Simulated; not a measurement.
# O6Ti2Co2, a composed functional: a self-consistent calculation at fixed positions

Program: an electronic-structure code (development build), plane waves with its own PAW datasets. The cell is disordered. It was generated, and needn't be a real material.

## Input

Lengths are in Å, energies in eV and positions fractional. Keys for the starting density, mixing and convergence are left out.

```yaml
crystal:
  lattice:
    - [4.792267, -0.343022, -0.570024]
    - [0.775168, 5.012664, -0.172113]
    - [0.877669, -0.100443, 4.680529]
  atoms:
    - { symbol: O, position: [0.641649, 0.366898, 0.817831] }
    - { symbol: O, position: [0.295894, 0.685441, 0.866735] }
    - { symbol: O, position: [0.127338, 0.9388, 0.492828] }
    - { symbol: O, position: [0.87363, 0.460895, 0.06325] }
    - { symbol: O, position: [0.151155, 0.611332, 0.200896] }
    - { symbol: O, position: [0.687663, 0.238918, 0.266885] }
    - { symbol: Ti, position: [0.839782, 0.909057, 0.913963] }
    - { symbol: Ti, position: [0.564221, 0.682683, 0.42737] }
    - { symbol: Co, position: [0.307078, 0.11006, 0.12028] }
    - { symbol: Co, position: [0.039075, 0.36275, 0.545249] }
kpoints:
  mp_grid: { grid: [4, 4, 4], shift: [0.0, 0.0, 0.0] }
magnetization:
  spin_polarized: false
scf:
  occupations: { method: fermi_dirac }
  lower_state_search: "off"
hamiltonian:
  pseudopotentials: { kind: paw }
  xc: { exchange: { b88: 0.81, rpw86: 0.19 }, correlation: lda }
basis:
  ecutwfc: 420
```

## Result

- Free energy: -18843.7445 eV per cell, -1884.3744 eV per atom (its zero depends on the PAW datasets)
- Energy extrapolated to zero smearing: -18843.5363 eV per cell
- Valence electrons: 94
- k-points at the start of the run: 36
- Spin: not polarised

Electrons near each atom are the smooth valence density's integral over a sphere (radii in Å: O 0.95, Ti 1.40, Co 1.39). The spheres may overlap, only waves up to 11 Å⁻¹ are summed, and the values aren't ionic charges.

| Atom | Electrons |
|---|---|
| O 1 | 5.47 |
| O 2 | 5.46 |
| O 3 | 5.52 |
| O 4 | 5.49 |
| O 5 | 5.51 |
| O 6 | 5.51 |
| Ti 7 | 10.53 |
| Ti 8 | 10.51 |
| Co 9 | 16.25 |
| Co 10 | 16.25 |

Long-wave Fourier components of the smooth valence density, as the integral over the cell of the density times exp(-iG·r), in electrons:

| h k l | d, Å | Re | Im |
|---|---|---|---|
| 0 1 0 | 5.054 | -3.60 | -7.23 |
| 1 0 0 | 4.809 | 9.11 | -6.29 |
| 0 0 1 | 4.750 | 2.42 | -9.07 |
| 1 1 0 | 3.646 | -6.30 | -13.5 |
| 0 1 -1 | 3.518 | 16.7 | 5.15 |
| 1 0 1 | 3.505 | -15.1 | 6.67 |
| 0 1 1 | 3.407 | 7.90 | -3.51 |
| 1 -1 0 | 3.341 | -4.17 | -0.89 |
| 1 0 -1 | 3.266 | 0.61 | -5.90 |
| 1 1 1 | 2.936 | -4.59 | 22.7 |
| 1 1 -1 | 2.850 | 4.54 | 6.29 |
| 1 -1 1 | 2.828 | -9.06 | -15.0 |
| 1 -1 -1 | 2.647 | 10.5 | -20.0 |
| 0 2 0 | 2.527 | -1.23 | 2.29 |

This state isn't known to be the ground state. Spin polarisation was switched off, and a magnetic state may lie much lower.
